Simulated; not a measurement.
# Al2CaS2, r2SCAN: a self-consistent calculation at fixed positions

Program: an electronic-structure code (development build), plane waves with its own PAW datasets. The cell is a known structure type with other elements put in, at an estimated volume. It was generated, and needn't be a real material.

## Input

Lengths are in Å, energies in eV and positions fractional. Keys for the starting density, mixing and convergence are left out.

```yaml
crystal:
  lattice:
    - [1.974231, 3.419468, 0.0]
    - [-1.974231, 3.419468, 0.0]
    - [0.0, 0.0, 6.537008]
  atoms:
    - { symbol: Al, position: [0.3333, 0.3334, 0.37649] }
    - { symbol: Al, position: [0.6667, 0.6666, 0.62351] }
    - { symbol: Ca, position: [0.0, 0.0, 0.0] }
    - { symbol: S, position: [0.3333, 0.3334, 0.7463] }
    - { symbol: S, position: [0.6667, 0.6666, 0.2537] }
kpoints:
  mp_grid: { grid: [5, 5, 3], shift: [0.0, 0.0, 0.0] }
magnetization:
  spin_polarized: false
scf:
  occupations: { method: fermi_dirac }
  lower_state_search: "off"
hamiltonian:
  pseudopotentials: { kind: paw }
  xc: r2scan
basis:
  ecutwfc: 500
```

## Result

- Free energy: -4714.8542 eV per cell, -942.9708 eV per atom (its zero depends on the PAW datasets)
- Energy extrapolated to zero smearing: -4714.7981 eV per cell
- Valence electrons: 28
- k-points at the start of the run: 24
- Spin: not polarised

Electrons near each atom are the smooth valence density's integral over a sphere (radii in Å: Al 1.40, Ca 1.40, S 1.32). The spheres may overlap, only waves up to 11 Å⁻¹ are summed, and the values aren't ionic charges.

| Atom | Electrons |
|---|---|
| Al 1 | 2.31 |
| Al 2 | 2.31 |
| Ca 3 | 8.61 |
| S 4 | 5.56 |
| S 5 | 5.56 |

Long-wave Fourier components of the smooth valence density, as its integral over the cell times exp(-iG·r), in electrons:

| h k l | d, Å | Re | Im |
|---|---|---|---|
| 0 0 1 | 6.537 | 5.31 | 0.00 |
| 0 1 0 | 3.420 | 2.28 | 0.00 |
| 1 0 0 | 3.420 | 2.28 | 0.00 |
| 1 1 0 | 3.420 | 2.28 | 0.00 |
| 0 0 2 | 3.268 | 0.24 | 0.00 |
| 0 1 1 | 3.030 | 9.98 | 0.00 |
| 0 1 -1 | 3.030 | 2.01 | 0.00 |
| 1 0 1 | 3.030 | 9.98 | 0.00 |
| 1 0 -1 | 3.030 | 2.01 | 0.00 |
| 1 1 1 | 3.030 | 2.01 | 0.00 |
| 1 1 -1 | 3.030 | 9.98 | 0.00 |
| 0 1 2 | 2.363 | 5.84 | 0.00 |
| 0 1 -2 | 2.363 | 6.20 | 0.00 |
| 1 0 2 | 2.363 | 5.84 | 0.00 |

This state isn't known to be the ground state.
